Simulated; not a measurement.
# TlCs2F6Nb, PBE: a self-consistent calculation at fixed positions

Program: an electronic-structure code (development build), plane waves with its own PAW datasets. The cell is a known structure type with other elements put in, at an estimated volume. It was generated, and needn't be a real material.

## Input

Lengths are in Å, energies in eV and positions fractional. Keys for the starting density, mixing and convergence are left out.

```yaml
crystal:
  lattice:
    - [0.0, 4.698279, 4.698279]
    - [4.698279, 0.0, 4.698279]
    - [4.698279, 4.698279, 0.0]
  atoms:
    - { symbol: Tl, position: [0.5, 0.5, 0.5] }
    - { symbol: Cs, position: [0.25, 0.25, 0.25] }
    - { symbol: Cs, position: [0.75, 0.75, 0.75] }
    - { symbol: F, position: [0.782, 0.218, 0.218] }
    - { symbol: F, position: [0.218, 0.782, 0.218] }
    - { symbol: F, position: [0.218, 0.782, 0.782] }
    - { symbol: F, position: [0.782, 0.218, 0.782] }
    - { symbol: F, position: [0.218, 0.218, 0.782] }
    - { symbol: F, position: [0.782, 0.782, 0.218] }
    - { symbol: Nb, position: [0.0, 0.0, 0.0] }
kpoints:
  mp_grid: { grid: [4, 4, 4], shift: [0.0, 0.0, 0.0] }
magnetization:
  spin_polarized: true
  magnetic_field: 18.9
scf:
  occupations: { method: methfessel_paxton, width: 0.2423 }
hamiltonian:
  pseudopotentials: { kind: paw }
  xc: pbe
basis:
  ecutwfc: 420
```

## Result

- Free energy: -32196.9265 eV per cell, -3219.6927 eV per atom (its zero depends on the PAW datasets)
- Energy extrapolated to zero smearing: -32196.9054 eV per cell
- Valence electrons: 86
- k-points at the start of the run: 8
- Spin: collinear
- Total spin moment of the cell: about 2.0 μB

Electrons near each atom are the smooth valence density's integral over a sphere (radii in Å: Tl 1.40, Cs 1.40, F 0.96, Nb 1.40). The spheres may overlap, only waves up to 11 Å⁻¹ are summed, and the values aren't ionic charges. The spin moments are the program's own, from other spheres that don't overlap.

| Atom | Electrons | Spin moment, μB |
|---|---|---|
| Tl 1 | 11.17 | 0.01 |
| Cs 2 | 6.69 | 0.01 |
| Cs 3 | 6.69 | 0.01 |
| F 4 | 6.71 | 0.02 |
| F 5 | 6.71 | 0.02 |
| F 6 | 6.71 | 0.02 |
| F 7 | 6.71 | 0.02 |
| F 8 | 6.71 | 0.02 |
| F 9 | 6.71 | 0.02 |
| Nb 10 | 11.72 | 0.94 |

Long-wave Fourier components of the smooth valence density, as its integral over the cell times exp(-iG·r), in electrons:

| h k l | d, Å | Re | Im |
|---|---|---|---|
| 0 0 1 | 5.425 | 7.74 | 0.00 |
| 0 1 0 | 5.425 | 7.74 | 0.00 |
| 1 0 0 | 5.425 | 7.74 | 0.00 |
| 1 1 1 | 5.425 | 7.74 | 0.00 |
| 0 1 1 | 4.698 | 22.2 | 0.00 |
| 1 0 1 | 4.698 | 22.2 | 0.00 |
| 1 1 0 | 4.698 | 22.2 | 0.00 |
| 0 1 -1 | 3.322 | 12.6 | 0.00 |
| 1 0 -1 | 3.322 | 12.6 | 0.00 |
| 1 1 2 | 3.322 | 12.6 | 0.00 |
| 1 2 1 | 3.322 | 12.6 | 0.00 |
| 1 -1 0 | 3.322 | 12.6 | 0.00 |
| 2 1 1 | 3.322 | 12.6 | 0.00 |
| 0 1 2 | 2.833 | -1.96 | 0.00 |

This state isn't known to be the ground state.
